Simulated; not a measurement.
# La4C4Te4, a composed functional: a self-consistent calculation at fixed positions

Program: an electronic-structure code (development build), plane waves with its own PAW datasets. The cell is a known structure type with other elements put in, at an estimated volume. It was generated, and needn't be a real material.

## Input

Lengths are in Å, energies in eV and positions fractional. Keys for the starting density, mixing and convergence are left out.

```yaml
crystal:
  lattice:
    - [7.392277, 0.0, 0.0]
    - [0.0, 3.936151, 0.0]
    - [0.0, 0.0, 9.716079]
  atoms:
    - { symbol: La, position: [0.22219, 0.25, 0.34357] }
    - { symbol: La, position: [0.27781, 0.75, 0.84357] }
    - { symbol: La, position: [0.72219, 0.25, 0.15643] }
    - { symbol: La, position: [0.77781, 0.75, 0.65643] }
    - { symbol: C, position: [0.08944, 0.25, 0.03845] }
    - { symbol: C, position: [0.41056, 0.75, 0.53845] }
    - { symbol: C, position: [0.58944, 0.25, 0.46155] }
    - { symbol: C, position: [0.91056, 0.75, 0.96155] }
    - { symbol: Te, position: [0.09344, 0.25, 0.65021] }
    - { symbol: Te, position: [0.40656, 0.75, 0.15021] }
    - { symbol: Te, position: [0.59344, 0.25, 0.84979] }
    - { symbol: Te, position: [0.90656, 0.75, 0.34979] }
kpoints:
  mp_grid: { grid: [3, 5, 2], shift: [0.5, 0.0, 0.5] }
magnetization:
  spin_polarized: false
scf:
  occupations: { method: fermi_dirac }
  lower_state_search: "off"
hamiltonian:
  pseudopotentials: { kind: paw }
  xc: { exchange: { rpw86: 0.51, pbe: 0.49 }, correlation: pbe }
basis:
  ecutwfc: 420
```

## Result

- Free energy: -54145.5665 eV per cell, -4512.1305 eV per atom (its zero depends on the PAW datasets)
- Energy extrapolated to zero smearing: -54145.3546 eV per cell
- Valence electrons: 124
- k-points at the start of the run: 6
- Spin: not polarised

Electrons near each atom are the smooth valence density's integral over a sphere (radii in Å: La 1.40, C 1.06, Te 1.40). The spheres may overlap, only waves up to 11 Å⁻¹ are summed, and the values aren't ionic charges.

| Atom | Electrons |
|---|---|
| La 1 | 8.28 |
| La 2 | 8.28 |
| La 3 | 8.28 |
| La 4 | 8.28 |
| C 5 | 3.11 |
| C 6 | 3.11 |
| C 7 | 3.11 |
| C 8 | 3.11 |
| Te 9 | 14.35 |
| Te 10 | 14.35 |
| Te 11 | 14.35 |
| Te 12 | 14.35 |

Long-wave Fourier components of the smooth valence density, as its integral over the cell times exp(-iG·r), in electrons:

| h k l | d, Å | Re | Im |
|---|---|---|---|
| 1 0 1 | 5.883 | -18.3 | 0.00 |
| 1 0 -1 | 5.883 | -18.3 | 0.00 |
| 0 0 2 | 4.858 | -15.4 | 0.00 |
| 1 0 2 | 4.060 | -5.61 | 0.00 |
| 1 0 -2 | 4.060 | 5.61 | 0.00 |
| 2 0 0 | 3.696 | 1.64 | 0.00 |
| 0 1 1 | 3.648 | 15.2 | 0.00 |
| 0 1 -1 | 3.648 | -15.2 | 0.00 |
| 2 0 1 | 3.455 | 23.7 | 0.00 |
| 2 0 -1 | 3.455 | -23.7 | 0.00 |
| 1 1 1 | 3.272 | 18.0 | 0.00 |
| 1 1 -1 | 3.272 | 18.0 | 0.00 |
| 1 -1 1 | 3.272 | -18.0 | 0.00 |
| 1 -1 -1 | 3.272 | -18.0 | 0.00 |

This state isn't known to be the ground state.
